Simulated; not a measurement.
# ScRu, PBE with spin-orbit coupling: a self-consistent calculation at fixed positions

Program: an electronic-structure code (development build), plane waves with its own PAW datasets. The cell is a known structure type with other elements put in, at an estimated volume. It was generated, and needn't be a real material.

## Input

Lengths are in Å, energies in eV and positions fractional. Keys for the starting density, mixing and convergence are left out.

```yaml
crystal:
  lattice:
    - [3.24124, 0.0, 0.0]
    - [0.0, 3.24124, 0.0]
    - [0.0, 0.0, 3.24124]
  atoms:
    - { symbol: Sc, position: [0.5, 0.5, 0.5] }
    - { symbol: Ru, position: [0.0, 0.0, 0.0], spin: 2, spin_axis: [0.0, 0.0, 1.0] }
kpoints:
  mp_grid: { grid: [6, 6, 6], shift: [0.0, 0.0, 0.0] }
magnetization:
  noncollinear: true
  spin_orbit: true
scf:
  occupations: { method: fermi_dirac, width: 0.1458 }
hamiltonian:
  pseudopotentials: { kind: paw_fr }
  xc: pbe
basis:
  ecutwfc: 420
```

## Result

- Free energy: -8017.2615 eV per cell, -4008.6308 eV per atom (its zero depends on the PAW datasets)
- Energy extrapolated to zero smearing: -8017.2128 eV per cell
- Valence electrons: 27
- k-points at the start of the run: 40
- Spin: spinor wavefunctions, with every site's spin moment under 0.01 μB

Electrons near each atom are the smooth valence density's integral over a sphere (radii in Å: Sc 1.40, Ru 1.40). The spheres may overlap, only waves up to 11 Å⁻¹ are summed, and the values aren't ionic charges.

| Atom | Electrons |
|---|---|
| Sc 1 | 9.78 |
| Ru 2 | 15.12 |

Long-wave Fourier components of the smooth valence density, as its integral over the cell times exp(-iG·r), in electrons:

| h k l | d, Å | Re | Im |
|---|---|---|---|
| 0 0 1 | 3.241 | 3.60 | 0.00 |
| 0 1 0 | 3.241 | 3.60 | 0.00 |
| 1 0 0 | 3.241 | 3.60 | 0.00 |
| 0 1 1 | 2.292 | 11.9 | 0.00 |
| 0 1 -1 | 2.292 | 11.9 | 0.00 |
| 1 0 1 | 2.292 | 11.9 | 0.00 |
| 1 0 -1 | 2.292 | 11.9 | 0.00 |
| 1 1 0 | 2.292 | 11.9 | 0.00 |
| 1 -1 0 | 2.292 | 11.9 | 0.00 |
| 1 1 1 | 1.871 | 1.41 | 0.00 |
| 1 1 -1 | 1.871 | 1.41 | 0.00 |
| 1 -1 1 | 1.871 | 1.41 | 0.00 |
| 1 -1 -1 | 1.871 | 1.41 | 0.00 |
| 0 0 2 | 1.621 | 6.58 | 0.00 |

This state isn't known to be the ground state.
